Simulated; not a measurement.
# Hf8O16, PBE +U: a self-consistent calculation at fixed positions

Program: an electronic-structure code (development build), plane waves with its own PAW datasets. The cell is a crystal's, with a point defect. It was generated, and needn't be a real material.

## Input

Lengths are in Å, energies in eV and positions fractional. Keys for the starting density, mixing and convergence are left out.

```yaml
crystal:
  lattice:
    - [0.0, 5.09929827, 5.09929827]
    - [5.09929827, 0.0, 5.09929827]
    - [5.09929827, 5.09929827, 0.0]
  atoms:
    - { symbol: Hf, position: [0.00660738, 0.00660738, 0.00660738] }
    - { symbol: Hf, position: [0.00660738, 0.00660738, 0.480177859] }
    - { symbol: Hf, position: [0.00660738, 0.480177859, 0.00660738] }
    - { symbol: Hf, position: [0.0, 0.5, 0.5] }
    - { symbol: Hf, position: [0.480177859, 0.00660738, 0.00660738] }
    - { symbol: Hf, position: [0.5, 0.0, 0.5] }
    - { symbol: Hf, position: [0.5, 0.5, 0.0] }
    - { symbol: Hf, position: [0.5, 0.5, 0.5] }
    - { symbol: O, position: [0.125, 0.125, 0.125] }
    - { symbol: O, position: [0.125, 0.125, 0.625] }
    - { symbol: O, position: [0.125, 0.625, 0.125] }
    - { symbol: O, position: [0.125, 0.625, 0.625] }
    - { symbol: O, position: [0.625, 0.125, 0.125] }
    - { symbol: O, position: [0.625, 0.125, 0.625] }
    - { symbol: O, position: [0.625, 0.625, 0.125] }
    - { symbol: O, position: [0.625, 0.625, 0.625] }
    - { symbol: O, position: [0.375, 0.375, 0.375] }
    - { symbol: O, position: [0.375, 0.375, 0.875] }
    - { symbol: O, position: [0.375, 0.875, 0.375] }
    - { symbol: O, position: [0.375, 0.875, 0.875] }
    - { symbol: O, position: [0.875, 0.375, 0.375] }
    - { symbol: O, position: [0.875, 0.375, 0.875] }
    - { symbol: O, position: [0.875, 0.875, 0.375] }
    - { symbol: O, position: [0.875, 0.875, 0.875], spin: 1.0 }
kpoints:
  mp_grid: { grid: [3, 3, 3], shift: [0.0, 0.0, 0.0] }
magnetization:
  spin_polarized: true
scf:
  occupations: { method: fermi_dirac, width: 0.0618 }
hamiltonian:
  pseudopotentials: { kind: paw }
  xc: pbe
  hubbard:
    projectors: all-electron-ortho-atomic
    sites: [{ species: O, l: p, u_eff: 8.01 }]
basis:
  ecutwfc: 420
total_charge: 1
```

## Result

- Free energy: -134855.2451 eV per cell, -5618.9685 eV per atom (its zero depends on the PAW datasets)
- Energy extrapolated to zero smearing: -134855.2451 eV per cell
- Valence electrons: 303
- k-points at the start of the run: 14 (the crystal's symmetry wasn't imposed)
- Spin: collinear

Electrons near each atom are the smooth valence density's integral over a sphere (radii in Å: Hf 1.40, O 0.95). The spheres may overlap, only waves up to 11 Å⁻¹ are summed, and the values aren't ionic charges. The spin moments are the program's own, from other spheres that don't overlap.

| Atom | Electrons | Spin moment, μB |
|---|---|---|
| Hf 1 | 23.90 | 0.00 |
| Hf 2 | 23.90 | 0.00 |
| Hf 3 | 23.90 | 0.00 |
| Hf 4 | 23.85 | 0.00 |
| Hf 5 | 23.90 | 0.00 |
| Hf 6 | 23.85 | 0.00 |
| Hf 7 | 23.85 | 0.00 |
| Hf 8 | 23.85 | 0.00 |
| O 9 | 6.02 | 0.01 |
| O 10 | 5.89 | 0.00 |
| O 11 | 5.89 | 0.00 |
| O 12 | 5.88 | 0.06 |
| O 13 | 5.88 | 0.06 |
| O 14 | 5.89 | 0.00 |
| O 15 | 5.89 | 0.00 |
| O 16 | 5.91 | 0.00 |
| O 17 | 5.91 | 0.01 |
| O 18 | 5.92 | 0.00 |
| O 19 | 5.92 | 0.00 |
| O 20 | 5.92 | 0.00 |
| O 21 | 5.92 | 0.00 |
| O 22 | 5.92 | 0.00 |
| O 23 | 5.92 | 0.00 |
| O 24 | 5.59 | 0.81 |

Long-wave Fourier components of the smooth valence density, as its integral over the cell times exp(-iG·r), in electrons:

| h k l | d, Å | Re | Im |
|---|---|---|---|
| 0 0 1 | 5.888 | -0.09 | -5.71 |
| 0 1 0 | 5.888 | -0.09 | -5.71 |
| 1 0 0 | 5.888 | -0.09 | -5.71 |
| 1 1 1 | 5.888 | 0.09 | -5.71 |
| 0 1 1 | 5.099 | 0.00 | -7.25 |
| 1 0 1 | 5.099 | 0.00 | -7.39 |
| 1 1 0 | 5.099 | 0.00 | -7.39 |
| 0 1 -1 | 3.606 | 0.12 | 0.00 |
| 1 0 -1 | 3.606 | 0.28 | 0.00 |
| 1 1 2 | 3.606 | -0.28 | 0.00 |
| 1 2 1 | 3.606 | -0.28 | 0.00 |
| 1 -1 0 | 3.606 | 0.28 | 0.00 |
| 2 1 1 | 3.606 | -0.12 | 0.00 |
| 0 1 2 | 3.075 | -0.48 | -1.57 |

This state isn't known to be the ground state.
